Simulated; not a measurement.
# Fe2O4H2, PBE +U with spin-orbit coupling: a self-consistent calculation at fixed positions

Program: an electronic-structure code (development build), plane waves with its own PAW datasets. The cell matches entry 9017382 of the Crystallography Open Database, at 0.992 times its volume per atom.

## Input

Lengths are in Å, energies in eV and positions fractional. Keys for the starting density, mixing and convergence are left out.

```yaml
crystal:
  lattice:
    - [1.53091393, 6.24832299, 0.0]
    - [1.53091393, -6.24832299, 0.0]
    - [0.0, 0.0, -3.86568235]
  atoms:
    - { symbol: Fe, position: [0.686, 0.314, 0.75], spin: 4, spin_axis: [0.0, 0.0, -1.0] }
    - { symbol: Fe, position: [0.314, 0.686, 0.25], spin: -4, spin_axis: [0.0, 0.0, -1.0] }
    - { symbol: O, position: [0.2852, 0.7148, 0.7074] }
    - { symbol: O, position: [0.7148, 0.2852, 0.2074] }
    - { symbol: O, position: [0.0738, 0.9262, 0.7098] }
    - { symbol: O, position: [0.9262, 0.0738, 0.2098] }
    - { symbol: H, position: [0.0186, 0.9814, 0.615] }
    - { symbol: H, position: [0.9814, 0.0186, 0.115] }
kpoints:
  mp_grid: { grid: [6, 6, 5], shift: [0.0, 0.0, 0.0] }
magnetization:
  noncollinear: true
  spin_orbit: true
scf:
  occupations: { method: gaussian, width: 0.0457 }
hamiltonian:
  pseudopotentials: { kind: paw_fr }
  xc: pbe
  hubbard:
    projectors: all-electron-ortho-atomic
    sites: [{ species: Fe, l: d, u_eff: 6.64 }]
basis:
  ecutwfc: 420
```

## Result

- Free energy: -11253.0519 eV per cell, -1406.6315 eV per atom (its zero depends on the PAW datasets)
- Energy extrapolated to zero smearing: -11253.0519 eV per cell
- Valence electrons: 58
- k-points at the start of the run: 63
- Spin: spinor wavefunctions
- Total spin moment of the cell: about (0.0, 0.1, 0.0) μB

Electrons near each atom are the smooth valence density's integral over a sphere (radii in Å: Fe 1.40, O 0.95, H 0.66). The spheres may overlap, only waves up to 11 Å⁻¹ are summed, and the values aren't ionic charges. The spin moments are the program's own, under a smooth weight round each atom that overlaps its neighbours', so an atom can show some of a neighbour's spin and they needn't add up to the total.

| Atom | Electrons | Spin moment (x, y, z), μB |
|---|---|---|
| Fe 1 | 16.02 | 0.00, 0.02, -4.09 |
| Fe 2 | 16.02 | 0.00, 0.02, 4.09 |
| O 3 | 5.86 | 0.00, 0.01, 0.07 |
| O 4 | 5.86 | 0.00, 0.01, -0.07 |
| O 5 | 6.06 | 0.00, 0.00, -0.36 |
| O 6 | 6.06 | 0.00, 0.00, 0.36 |
| H 7 | 1.69 | 0.00, 0.00, -0.12 |
| H 8 | 1.69 | 0.00, 0.00, 0.12 |

Eigenvalues of the Hubbard occupation matrices (spin and orbital together):

- Fe 1 3d: 0.06 0.09 0.09 0.25 0.25 0.99 0.99 1.00 1.00 1.00
- Fe 2 3d: 0.06 0.09 0.09 0.25 0.25 0.99 0.99 1.00 1.00 1.00

Long-wave Fourier components of the smooth valence density, as its integral over the cell times exp(-iG·r), in electrons:

| h k l | d, Å | Re | Im |
|---|---|---|---|
| 1 -1 0 | 6.248 | -21.7 | 0.00 |
| 1 -1 1 | 3.287 | 20.4 | 1.08 |
| 1 -1 -1 | 3.287 | -20.4 | 1.08 |
| 2 -2 0 | 3.124 | 3.36 | 0.00 |
| 0 1 0 | 2.974 | -1.44 | 0.00 |
| 1 0 0 | 2.974 | -1.44 | 0.00 |
| 1 -2 0 | 2.467 | 25.4 | 0.00 |
| 2 -1 0 | 2.467 | 25.4 | 0.00 |
| 2 -2 1 | 2.430 | -6.26 | 3.72 |
| 2 -2 -1 | 2.430 | 6.26 | 3.72 |
| 0 1 1 | 2.357 | 7.20 | -2.90 |
| 0 1 -1 | 2.357 | -7.20 | -2.90 |
| 1 0 1 | 2.357 | -7.20 | 2.90 |
| 1 0 -1 | 2.357 | 7.20 | 2.90 |

This state isn't known to be the ground state.
